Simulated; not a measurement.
# B3BiO6, PBE: a self-consistent calculation at fixed positions

Program: an electronic-structure code (development build), plane waves with its own PAW datasets. The cell is strained, with displaced atoms. It was generated, and needn't be a real material.

## Input

Lengths are in Å, energies in eV and positions fractional. Keys for the starting density, mixing and convergence are left out.

```yaml
crystal:
  lattice:
    - [3.647169, 2.389091, -0.081528]
    - [3.615194, -2.34352, -0.061131]
    - [1.914013, 0.036826, -6.315992]
  atoms:
    - { symbol: B, position: [0.696085, 0.303086, 0.477518] }
    - { symbol: B, position: [0.330945, 0.175198, 0.27407] }
    - { symbol: B, position: [0.775021, 0.675971, 0.705272] }
    - { symbol: Bi, position: [0.006168, 0.957339, 0.009227] }
    - { symbol: O, position: [0.376667, 0.325332, 0.454504] }
    - { symbol: O, position: [0.640308, 0.619914, 0.545566] }
    - { symbol: O, position: [0.516079, 0.078298, 0.109501] }
    - { symbol: O, position: [0.922173, 0.511593, 0.872129] }
    - { symbol: O, position: [0.80816, 0.065034, 0.685265] }
    - { symbol: O, position: [0.980172, 0.206615, 0.321713] }
kpoints:
  mp_grid: { grid: [5, 5, 3], shift: [0.5, 0.0, 0.5] }
magnetization:
  spin_polarized: false
scf:
  occupations: { method: fermi_dirac }
  lower_state_search: "off"
hamiltonian:
  pseudopotentials: { kind: paw }
  xc: pbe
basis:
  ecutwfc: 420
```

## Result

- Free energy: -16271.8113 eV per cell, -1627.1811 eV per atom (its zero depends on the PAW datasets)
- Energy extrapolated to zero smearing: -16271.8113 eV per cell
- Valence electrons: 60
- k-points at the start of the run: 38
- Spin: not polarised

Electrons near each atom are the smooth valence density's integral over a sphere (radii in Å: B 1.15, Bi 1.40, O 0.95). The spheres may overlap, only waves up to 11 Å⁻¹ are summed, and the values aren't ionic charges.

| Atom | Electrons |
|---|---|
| B 1 | 5.45 |
| B 2 | 5.19 |
| B 3 | 4.42 |
| Bi 4 | 12.80 |
| O 5 | 5.88 |
| O 6 | 5.93 |
| O 7 | 6.10 |
| O 8 | 5.90 |
| O 9 | 5.77 |
| O 10 | 6.02 |

Long-wave Fourier components of the smooth valence density, as the integral over the cell of the density times exp(-iG·r), in electrons:

| h k l | d, Å | Re | Im |
|---|---|---|---|
| 0 0 1 | 6.277 | 1.67 | -0.43 |
| 1 0 0 | 3.922 | 8.09 | 9.94 |
| 0 1 0 | 3.886 | 8.26 | -8.95 |
| 1 0 1 | 3.637 | 2.94 | 1.69 |
| 0 1 1 | 3.583 | 3.54 | 0.45 |
| 1 1 1 | 3.520 | 0.36 | 4.13 |
| 1 1 0 | 3.454 | 2.38 | 1.23 |
| 0 0 2 | 3.139 | 9.59 | -0.58 |
| 1 0 -1 | 3.084 | 19.6 | -5.70 |
| 0 1 -1 | 3.082 | 19.2 | 10.1 |
| 1 1 2 | 2.791 | 9.60 | 0.31 |
| 1 0 2 | 2.702 | 2.23 | 6.44 |
| 1 1 -1 | 2.695 | 1.31 | 2.43 |
| 0 1 2 | 2.669 | 4.06 | -5.86 |

This state isn't known to be the ground state.
